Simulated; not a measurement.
# Ta4C4, PBE: a self-consistent calculation at fixed positions

Program: an electronic-structure code (development build), plane waves with its own PAW datasets. The cell is disordered. It was generated, and needn't be a real material.

## Input

Lengths are in Å, energies in eV and positions fractional. Keys for the starting density, mixing and convergence are left out.

```yaml
crystal:
  lattice:
    - [4.242339, -0.495995, 0.264313]
    - [0.465478, 4.377986, 0.29893]
    - [0.097148, -0.103144, 4.991957]
  atoms:
    - { symbol: Ta, position: [0.867993, 0.843123, 0.573477] }
    - { symbol: Ta, position: [0.476893, 0.429078, 0.852829] }
    - { symbol: Ta, position: [0.927397, 0.077031, 0.05832] }
    - { symbol: Ta, position: [0.395831, 0.174849, 0.378676] }
    - { symbol: C, position: [0.679982, 0.631466, 0.18935] }
    - { symbol: C, position: [0.450161, 0.930997, 0.927749] }
    - { symbol: C, position: [0.954653, 0.428999, 0.360407] }
    - { symbol: C, position: [0.322232, 0.660678, 0.41525] }
kpoints:
  mp_grid: { grid: [4, 4, 4], shift: [0.5, 0.0, 0.0] }
magnetization:
  spin_polarized: false
scf:
  occupations: { method: fermi_dirac }
  lower_state_search: "off"
hamiltonian:
  pseudopotentials: { kind: paw }
  xc: pbe
basis:
  ecutwfc: 420
```

## Result

- Free energy: -40723.4615 eV per cell, -5090.4327 eV per atom (its zero depends on the PAW datasets)
- Energy extrapolated to zero smearing: -40723.3820 eV per cell
- Valence electrons: 68
- k-points at the start of the run: 32
- Spin: not polarised

Electrons near each atom are the smooth valence density's integral over a sphere (radii in Å: Ta 1.40, C 1.06). The spheres may overlap, only waves up to 11 Å⁻¹ are summed, and the values aren't ionic charges.

| Atom | Electrons |
|---|---|
| Ta 1 | 11.68 |
| Ta 2 | 11.63 |
| Ta 3 | 11.75 |
| Ta 4 | 11.82 |
| C 5 | 3.88 |
| C 6 | 3.78 |
| C 7 | 3.87 |
| C 8 | 3.86 |

Long-wave Fourier components of the smooth valence density, as its integral over the cell times exp(-iG·r), in electrons:

| h k l | d, Å | Re | Im |
|---|---|---|---|
| 0 0 1 | 4.970 | -1.56 | -3.77 |
| 0 1 0 | 4.407 | 5.57 | -4.07 |
| 1 0 0 | 4.264 | -4.51 | 3.77 |
| 0 1 1 | 3.382 | -4.49 | -8.76 |
| 1 0 1 | 3.379 | -3.40 | -0.97 |
| 0 1 -1 | 3.219 | 4.48 | -2.10 |
| 1 0 -1 | 3.110 | -0.08 | 5.55 |
| 1 -1 0 | 3.081 | 14.7 | -2.28 |
| 1 1 0 | 3.049 | 2.61 | 7.84 |
| 1 1 1 | 2.716 | 5.57 | -1.47 |
| 1 -1 1 | 2.649 | 1.68 | 10.5 |
| 1 -1 -1 | 2.589 | 1.60 | 2.05 |
| 1 1 -1 | 2.496 | 14.4 | -10.0 |
| 0 0 2 | 2.485 | 6.22 | 6.10 |

This state isn't known to be the ground state.
